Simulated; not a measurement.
# F10Te2, a composed functional: a self-consistent calculation at fixed positions

Program: an electronic-structure code (development build), plane waves with its own PAW datasets. The cell is a known structure type with other elements put in, then strained and with its atoms displaced. It was generated, and needn't be a real material.

## Input

Lengths are in Å, energies in eV and positions fractional. Keys for the starting density, mixing and convergence are left out.

```yaml
crystal:
  lattice:
    - [3.031073, 5.225178, 0.017744]
    - [-2.999415, 5.2069, 0.040488]
    - [-0.025278, 0.037367, 6.718004]
  atoms:
    - { symbol: F, position: [0.328654, 0.33819, 0.986473] }
    - { symbol: F, position: [0.674965, 0.657073, 0.483174] }
    - { symbol: F, position: [0.348393, 0.334164, 0.525458] }
    - { symbol: F, position: [0.649241, 0.663872, 0.015997] }
    - { symbol: F, position: [0.170254, 0.172805, 0.248619] }
    - { symbol: F, position: [0.834195, 0.325981, 0.761103] }
    - { symbol: F, position: [0.678981, 0.158454, 0.25847] }
    - { symbol: F, position: [0.819282, 0.846445, 0.751461] }
    - { symbol: F, position: [0.174813, 0.660343, 0.246268] }
    - { symbol: F, position: [0.331028, 0.840125, 0.764388] }
    - { symbol: Te, position: [0.336134, 0.347483, 0.239926] }
    - { symbol: Te, position: [0.664017, 0.673377, 0.762221] }
kpoints:
  mp_grid: { grid: [4, 4, 3], shift: [0.0, 0.0, 0.0] }
magnetization:
  spin_polarized: false
scf:
  occupations: { method: fermi_dirac, width: 0.0349 }
  lower_state_search: "off"
hamiltonian:
  pseudopotentials: { kind: paw }
  xc: { exchange: { pbe: 0.23, slater: 0.77 }, correlation: lda }
basis:
  ecutwfc: 420
```

## Result

- Free energy: -21732.3514 eV per cell, -1811.0293 eV per atom (its zero depends on the PAW datasets)
- Energy extrapolated to zero smearing: -21732.3341 eV per cell
- Valence electrons: 102
- k-points at the start of the run: 26
- Spin: not polarised

Electrons near each atom are the smooth valence density's integral over a sphere (radii in Å: F 0.96, Te 1.40). The spheres may overlap, only waves up to 11 Å⁻¹ are summed, and the values aren't ionic charges.

| Atom | Electrons |
|---|---|
| F 1 | 6.86 |
| F 2 | 6.73 |
| F 3 | 6.71 |
| F 4 | 6.86 |
| F 5 | 6.78 |
| F 6 | 6.75 |
| F 7 | 6.75 |
| F 8 | 6.83 |
| F 9 | 6.93 |
| F 10 | 6.80 |
| Te 11 | 16.86 |
| Te 12 | 16.63 |

Long-wave Fourier components of the smooth valence density, as its integral over the cell times exp(-iG·r), in electrons:

| h k l | d, Å | Re | Im |
|---|---|---|---|
| 0 0 1 | 6.718 | 2.78 | 0.24 |
| 1 0 0 | 5.235 | -20.4 | 0.28 |
| 1 1 0 | 5.216 | -16.8 | 0.73 |
| 0 1 0 | 5.207 | -19.2 | -0.07 |
| 1 1 1 | 4.142 | 27.8 | -2.91 |
| 0 1 1 | 4.140 | -27.8 | 3.00 |
| 1 0 -1 | 4.131 | 27.0 | -0.86 |
| 1 0 1 | 4.127 | -28.5 | -1.85 |
| 1 1 -1 | 4.098 | -28.2 | -0.42 |
| 0 1 -1 | 4.091 | 26.1 | -1.28 |
| 0 0 2 | 3.359 | -31.3 | 1.65 |
| 2 1 0 | 3.020 | 29.1 | -0.68 |
| 1 -1 0 | 3.015 | 29.2 | 3.09 |
| 1 2 0 | 3.004 | 29.0 | -1.91 |

This state isn't known to be the ground state.
